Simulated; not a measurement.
# Ce2Ag2Ge2, PBE: a self-consistent calculation at fixed positions

Program: an electronic-structure code (development build), plane waves with its own PAW datasets. The cell matches entry 1509188 of the Crystallography Open Database, at 1.026 times its volume per atom.

## Input

Lengths are in Å, energies in eV and positions fractional. Keys for the starting density, mixing and convergence are left out.

```yaml
crystal:
  lattice:
    - [4.58397949, 0.0, 0.0]
    - [-2.29198974, 3.96984003, 0.0]
    - [0.0, 0.0, 7.7782996]
  atoms:
    - { symbol: Ce, position: [0.0, 0.0, 0.25], spin: 1.0 }
    - { symbol: Ce, position: [0.0, 0.0, 0.75], spin: 1.0 }
    - { symbol: Ag, position: [0.3333, 0.6667, 0.0052] }
    - { symbol: Ag, position: [0.6666, 0.3333, 0.5052] }
    - { symbol: Ge, position: [0.3333, 0.6667, 0.4547] }
    - { symbol: Ge, position: [0.6666, 0.3333, 0.9547] }
kpoints:
  mp_grid: { grid: [5, 5, 3], shift: [0.0, 0.0, 0.0] }
magnetization:
  spin_polarized: true
scf:
  occupations: { method: gaussian, width: 0.1044 }
hamiltonian:
  pseudopotentials: { kind: paw }
  xc: pbe
basis:
  ecutwfc: 420
```

## Result

- Free energy: -36925.3228 eV per cell, -6154.2205 eV per atom (its zero depends on the PAW datasets)
- Energy extrapolated to zero smearing: -36925.2912 eV per cell
- Valence electrons: 90
- k-points at the start of the run: 24
- Spin: collinear
- Total spin moment of the cell: about 2.0 μB

Electrons near each atom are the smooth valence density's integral over a sphere (radii in Å: Ce 1.40, Ag 1.40, Ge 1.40). The spheres may overlap, only waves up to 11 Å⁻¹ are summed, and the values aren't ionic charges. The spin moments are the program's own, from other spheres that don't overlap.

| Atom | Electrons | Spin moment, μB |
|---|---|---|
| Ce 1 | 9.31 | 0.91 |
| Ce 2 | 9.31 | 0.91 |
| Ag 3 | 18.16 | 0.00 |
| Ag 4 | 18.16 | 0.00 |
| Ge 5 | 12.94 | -0.02 |
| Ge 6 | 12.94 | -0.02 |

Long-wave Fourier components of the smooth valence density, as its integral over the cell times exp(-iG·r), in electrons:

| h k l | d, Å | Re | Im |
|---|---|---|---|
| 1 0 0 | 3.970 | -12.7 | -0.01 |
| 1 -1 0 | 3.970 | -12.7 | -0.01 |
| 0 1 0 | 3.970 | -12.7 | 0.00 |
| 0 0 2 | 3.889 | 34.9 | 10.1 |
| 1 0 1 | 3.536 | -5.99 | -6.68 |
| 1 0 -1 | 3.536 | 5.99 | -6.67 |
| 1 -1 1 | 3.536 | 5.99 | 6.68 |
| 1 -1 -1 | 3.536 | -5.99 | 6.67 |
| 0 1 1 | 3.536 | 5.99 | 6.67 |
| 0 1 -1 | 3.536 | -5.99 | 6.67 |
| 1 0 2 | 2.778 | -27.5 | -4.21 |
| 1 0 -2 | 2.778 | -27.5 | 4.20 |
| 1 -1 2 | 2.778 | -27.5 | -4.21 |
| 1 -1 -2 | 2.778 | -27.5 | 4.20 |

This state isn't known to be the ground state. An open f shell has many self-consistent states, and a run often ends in a higher one.
